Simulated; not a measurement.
# F6CdPd, PBE with spin-orbit coupling: a self-consistent calculation at fixed positions

Program: an electronic-structure code (development build), plane waves with its own PAW datasets. The cell is strained, with displaced atoms. It was generated, and needn't be a real material.

## Input

Lengths are in Å, energies in eV and positions fractional. Keys for the starting density, mixing and convergence are left out.

```yaml
crystal:
  lattice:
    - [5.024633, 0.074166, 0.057171]
    - [-2.448087, 4.402424, -0.068615]
    - [-2.436924, 1.399109, 4.749045]
  atoms:
    - { symbol: F, position: [0.256102, 0.091263, 0.744455] }
    - { symbol: F, position: [0.93039, 0.408428, 0.745966] }
    - { symbol: F, position: [0.567326, 0.756232, 0.754388] }
    - { symbol: F, position: [0.771339, 0.955271, 0.258729] }
    - { symbol: F, position: [0.067894, 0.59007, 0.256568] }
    - { symbol: F, position: [0.385382, 0.212066, 0.228375] }
    - { symbol: Cd, position: [0.529547, 0.497023, 0.500367] }
    - { symbol: Pd, position: [0.005893, 0.015269, 0.960297] }
kpoints:
  mp_grid: { grid: [4, 4, 4], shift: [0.5, 0.0, 0.5] }
magnetization:
  noncollinear: true
  spin_orbit: true
scf:
  occupations: { method: cold, width: 0.1182 }
hamiltonian:
  pseudopotentials: { kind: paw_fr }
  xc: pbe
basis:
  ecutwfc: 420
```

## Result

- Free energy: -20077.3134 eV per cell, -2509.6642 eV per atom (its zero depends on the PAW datasets)
- Energy extrapolated to zero smearing: -20077.3134 eV per cell
- Valence electrons: 80
- k-points at the start of the run: 32
- Spin: spinor wavefunctions, with every site's spin moment under 0.01 μB

Electrons near each atom are the smooth valence density's integral over a sphere (radii in Å: F 0.96, Cd 1.40, Pd 1.40). The spheres may overlap, only waves up to 11 Å⁻¹ are summed, and the values aren't ionic charges.

| Atom | Electrons |
|---|---|
| F 1 | 6.70 |
| F 2 | 6.70 |
| F 3 | 6.63 |
| F 4 | 6.60 |
| F 5 | 6.59 |
| F 6 | 6.66 |
| Cd 7 | 18.81 |
| Pd 8 | 17.38 |

Long-wave Fourier components of the smooth valence density, as its integral over the cell times exp(-iG·r), in electrons:

| h k l | d, Å | Re | Im |
|---|---|---|---|
| 0 0 1 | 4.789 | -2.44 | 3.59 |
| 0 1 0 | 4.262 | 0.32 | -3.10 |
| 1 0 0 | 4.244 | -0.28 | 0.91 |
| 1 -1 -1 | 4.101 | 0.48 | -0.27 |
| 1 0 -1 | 3.751 | 25.6 | -4.87 |
| 1 -1 0 | 3.748 | 26.4 | -1.70 |
| 0 1 1 | 3.744 | 27.6 | -0.31 |
| 0 1 -1 | 2.818 | 23.3 | -2.36 |
| 1 0 1 | 2.805 | 22.5 | -2.39 |
| 1 -1 -2 | 2.723 | 25.2 | -6.98 |
| 1 1 0 | 2.583 | 6.67 | -4.18 |
| 1 -2 -1 | 2.517 | 6.43 | -4.71 |
| 2 -1 -1 | 2.511 | 7.68 | -7.42 |
| 1 -1 1 | 2.425 | -3.30 | 4.79 |

This state isn't known to be the ground state.
